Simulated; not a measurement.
# As4Nb5Pd4, r2SCAN: a self-consistent calculation at fixed positions

Program: an electronic-structure code (development build), plane waves with its own PAW datasets. The cell is strained, with displaced atoms. It was generated, and needn't be a real material.

## Input

Lengths are in Å, energies in eV and positions fractional. Keys for the starting density, mixing and convergence are left out.

```yaml
crystal:
  lattice:
    - [-0.049892, -0.024305, 3.768785]
    - [5.273055, -5.283646, 1.849101]
    - [5.307033, 5.267732, -1.986727]
  atoms:
    - { symbol: As, position: [0.243118, 0.830532, 0.304885] }
    - { symbol: As, position: [0.106743, 0.6995, 0.838284] }
    - { symbol: As, position: [0.715294, 0.186848, 0.681362] }
    - { symbol: As, position: [0.889386, 0.313403, 0.180185] }
    - { symbol: Nb, position: [0.410974, 0.94089, 0.69746] }
    - { symbol: Nb, position: [0.318694, 0.304048, 0.935224] }
    - { symbol: Nb, position: [0.636534, 0.072805, 0.303515] }
    - { symbol: Nb, position: [0.723738, 0.704344, 0.072109] }
    - { symbol: Pd, position: [0.078084, 0.278995, 0.502969] }
    - { symbol: Pd, position: [0.40914, 0.495069, 0.296228] }
    - { symbol: Pd, position: [0.881213, 0.718447, 0.493147] }
    - { symbol: Pd, position: [0.585437, 0.514201, 0.705363] }
    - { symbol: Nb, position: [0.0243, 0.995639, 0.996344] }
kpoints:
  mp_grid: { grid: [5, 3, 3], shift: [0.5, 0.5, 0.0] }
magnetization:
  spin_polarized: false
scf:
  occupations: { method: fermi_dirac }
  lower_state_search: "off"
hamiltonian:
  pseudopotentials: { kind: paw }
  xc: r2scan
basis:
  ecutwfc: 500
```

## Result

- Free energy: -70225.8917 eV per cell, -5401.9917 eV per atom (its zero depends on the PAW datasets)
- Energy extrapolated to zero smearing: -70225.8074 eV per cell
- Valence electrons: 197
- k-points at the start of the run: 23
- Spin: not polarised

Electrons near each atom are the smooth valence density's integral over a sphere (radii in Å: As 1.40, Nb 1.40, Pd 1.40). The spheres may overlap, only waves up to 11 Å⁻¹ are summed, and the values aren't ionic charges.

| Atom | Electrons |
|---|---|
| As 1 | 14.69 |
| As 2 | 14.66 |
| As 3 | 14.74 |
| As 4 | 14.73 |
| Nb 5 | 11.32 |
| Nb 6 | 11.29 |
| Nb 7 | 11.36 |
| Nb 8 | 11.38 |
| Pd 9 | 17.69 |
| Pd 10 | 17.56 |
| Pd 11 | 17.52 |
| Pd 12 | 17.50 |
| Nb 13 | 11.56 |

Long-wave Fourier components of the smooth valence density, as its integral over the cell times exp(-iG·r), in electrons:

| h k l | d, Å | Re | Im |
|---|---|---|---|
| 0 1 0 | 7.473 | -11.7 | 0.26 |
| 0 0 1 | 7.449 | -15.0 | -1.77 |
| 0 1 1 | 5.289 | 4.34 | 3.25 |
| 0 1 -1 | 5.263 | 4.89 | 2.56 |
| 0 2 0 | 3.737 | -23.2 | 1.15 |
| 0 0 2 | 3.724 | -18.0 | 0.87 |
| 1 0 -1 | 3.579 | 6.34 | 0.12 |
| 1 1 -1 | 3.562 | 11.7 | 5.29 |
| 1 0 0 | 3.533 | 5.40 | 3.58 |
| 1 1 0 | 3.520 | 16.9 | 0.88 |
| 0 2 1 | 3.346 | 23.2 | 1.92 |
| 0 1 2 | 3.340 | -8.81 | 0.67 |
| 0 2 -1 | 3.334 | -9.54 | 2.55 |
| 0 1 -2 | 3.327 | 23.9 | 0.43 |

This state isn't known to be the ground state.
